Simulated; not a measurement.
# MnCo2Si, PBEsol with spin-orbit coupling: a self-consistent calculation at fixed positions

Program: an electronic-structure code (development build), plane waves with its own PAW datasets. The cell is a known structure type with other elements put in, then strained and with its atoms displaced. It was generated, and needn't be a real material.

## Input

Lengths are in Å, energies in eV and positions fractional. Keys for the starting density, mixing and convergence are left out.

```yaml
crystal:
  lattice:
    - [0.003468, 2.833855, 2.874878]
    - [2.864825, 0.012759, 2.865587]
    - [2.848246, 2.807985, 0.029338]
  atoms:
    - { symbol: Mn, position: [0.972049, 0.993352, 0.984689], spin: 4.5, spin_axis: [1.0, 0.0, 0.0] }
    - { symbol: Co, position: [0.267538, 0.258101, 0.211954], spin: 3, spin_axis: [-0.5, 0.86602, 0.0] }
    - { symbol: Co, position: [0.764538, 0.745738, 0.739479], spin: 3, spin_axis: [-0.49999, -0.86603, 0.0] }
    - { symbol: Si, position: [0.468408, 0.511496, 0.526994] }
kpoints:
  mp_grid: { grid: [6, 6, 6], shift: [0.0, 0.5, 0.5] }
magnetization:
  noncollinear: true
  spin_orbit: true
scf:
  occupations: { method: fermi_dirac, width: 0.0239 }
hamiltonian:
  pseudopotentials: { kind: paw_fr }
  xc: pbesol
basis:
  ecutwfc: 420
```

## Result

- Free energy: -14678.2879 eV per cell, -3669.5720 eV per atom (its zero depends on the PAW datasets)
- Energy extrapolated to zero smearing: -14678.2864 eV per cell
- Valence electrons: 53
- k-points at the start of the run: 216
- Spin: spinor wavefunctions
- Total spin moment of the cell: about (2.9, 3.1, -2.5) μB

Electrons near each atom are the smooth valence density's integral over a sphere (radii in Å: Mn 1.40, Co 1.39, Si 1.40). The spheres may overlap, only waves up to 11 Å⁻¹ are summed, and the values aren't ionic charges. The spin moments are the program's own, under a smooth weight round each atom that overlaps its neighbours', so an atom can show some of a neighbour's spin and they needn't add up to the total.

| Atom | Electrons | Spin moment (x, y, z), μB |
|---|---|---|
| Mn 1 | 14.89 | 1.63, 1.75, -1.42 |
| Co 2 | 17.08 | 0.62, 0.67, -0.54 |
| Co 3 | 17.05 | 0.63, 0.68, -0.55 |
| Si 4 | 3.81 | -0.01, -0.01, 0.01 |

Long-wave Fourier components of the smooth valence density, as the integral over the cell of the density times exp(-iG·r), in electrons:

| h k l | d, Å | Re | Im |
|---|---|---|---|
| 1 1 1 | 3.298 | 8.07 | 3.43 |
| 1 0 0 | 3.293 | 9.24 | 1.67 |
| 0 1 0 | 3.279 | 8.57 | 0.57 |
| 0 0 1 | 3.253 | 11.8 | 1.64 |
| 1 1 0 | 2.855 | -13.7 | 5.13 |
| 0 1 1 | 2.855 | -13.5 | -2.32 |
| 1 0 1 | 2.814 | -13.8 | 1.46 |
| 1 2 1 | 2.026 | 26.4 | 3.15 |
| 2 1 1 | 2.018 | 25.8 | 2.37 |
| 1 0 -1 | 2.012 | 25.9 | -4.18 |
| 1 -1 0 | 2.009 | 26.5 | -0.69 |
| 1 1 2 | 2.000 | 25.4 | 6.58 |
| 0 1 -1 | 1.991 | 26.0 | -3.49 |
| 2 2 1 | 1.729 | 5.43 | 3.21 |

This state isn't known to be the ground state.
